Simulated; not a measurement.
# S6P2Hg2, r2SCAN: a self-consistent calculation at fixed positions

Program: an electronic-structure code (development build), plane waves with its own PAW datasets. The cell is a crystal's, with a point defect. It was generated, and needn't be a real material.

## Input

Lengths are in Å, energies in eV and positions fractional. Keys for the starting density, mixing and convergence are left out.

```yaml
crystal:
  lattice:
    - [-0.019751, 5.845752, 0.024745]
    - [5.497079, -2.941327, -0.030212]
    - [1.985374, -0.040122, -7.916783]
  atoms:
    - { symbol: S, position: [0.811491, 0.090501, 0.760941] }
    - { symbol: S, position: [0.719565, 0.972926, 0.232416] }
    - { symbol: S, position: [0.061526, 0.490946, 0.362303] }
    - { symbol: P, position: [0.950746, 0.832501, 0.686041] }
    - { symbol: P, position: [0.152125, 0.217201, 0.311567] }
    - { symbol: Hg, position: [0.213597, 0.418561, 0.797564] }
    - { symbol: Hg, position: [0.800373, 0.583026, 0.199585] }
    - { symbol: S, position: [0.161939, 0.749748, 0.874594] }
    - { symbol: S, position: [0.38454, 0.254863, 0.123623] }
    - { symbol: S, position: [0.227852, 0.008959, 0.465001] }
kpoints:
  mp_grid: { grid: [4, 4, 3], shift: [0.5, 0.0, 0.5] }
magnetization:
  spin_polarized: false
scf:
  occupations: { method: cold, width: 0.2478 }
  lower_state_search: "off"
hamiltonian:
  pseudopotentials: { kind: paw }
  xc: r2scan
basis:
  ecutwfc: 500
```

## Result

- Free energy: -34606.7141 eV per cell, -3460.6714 eV per atom (its zero depends on the PAW datasets)
- Energy extrapolated to zero smearing: -34606.7141 eV per cell
- Valence electrons: 86
- k-points at the start of the run: 24
- Spin: not polarised

Electrons near each atom are the smooth valence density's integral over a sphere (radii in Å: S 1.32, P 1.39, Hg 1.40). The spheres may overlap, only waves up to 11 Å⁻¹ are summed, and the values aren't ionic charges.

| Atom | Electrons |
|---|---|
| S 1 | 5.25 |
| S 2 | 5.10 |
| S 3 | 5.54 |
| P 4 | 4.72 |
| P 5 | 5.74 |
| Hg 6 | 18.58 |
| Hg 7 | 18.69 |
| S 8 | 5.42 |
| S 9 | 5.54 |
| S 10 | 5.84 |

Long-wave Fourier components of the smooth valence density, as the integral over the cell of the density times exp(-iG·r), in electrons:

| h k l | d, Å | Re | Im |
|---|---|---|---|
| 0 0 1 | 7.910 | 7.83 | -5.13 |
| 0 1 0 | 5.318 | -18.5 | -2.36 |
| 1 -1 0 | 5.133 | 8.67 | -0.21 |
| 1 0 0 | 5.113 | 18.8 | -6.15 |
| 0 1 1 | 5.023 | -3.69 | 3.13 |
| 1 -1 -1 | 4.578 | 28.0 | 1.67 |
| 1 0 1 | 4.530 | 22.0 | 4.74 |
| 1 0 -1 | 4.092 | -26.3 | -0.90 |
| 1 -1 1 | 4.077 | -23.7 | -1.79 |
| 0 1 -1 | 3.982 | -16.0 | -1.56 |
| 0 0 2 | 3.955 | -32.5 | 4.41 |
| 0 1 2 | 3.631 | 21.5 | -1.02 |
| 1 -1 -2 | 3.344 | 11.1 | -1.81 |
| 1 0 2 | 3.311 | 11.1 | -1.06 |

This state isn't known to be the ground state.
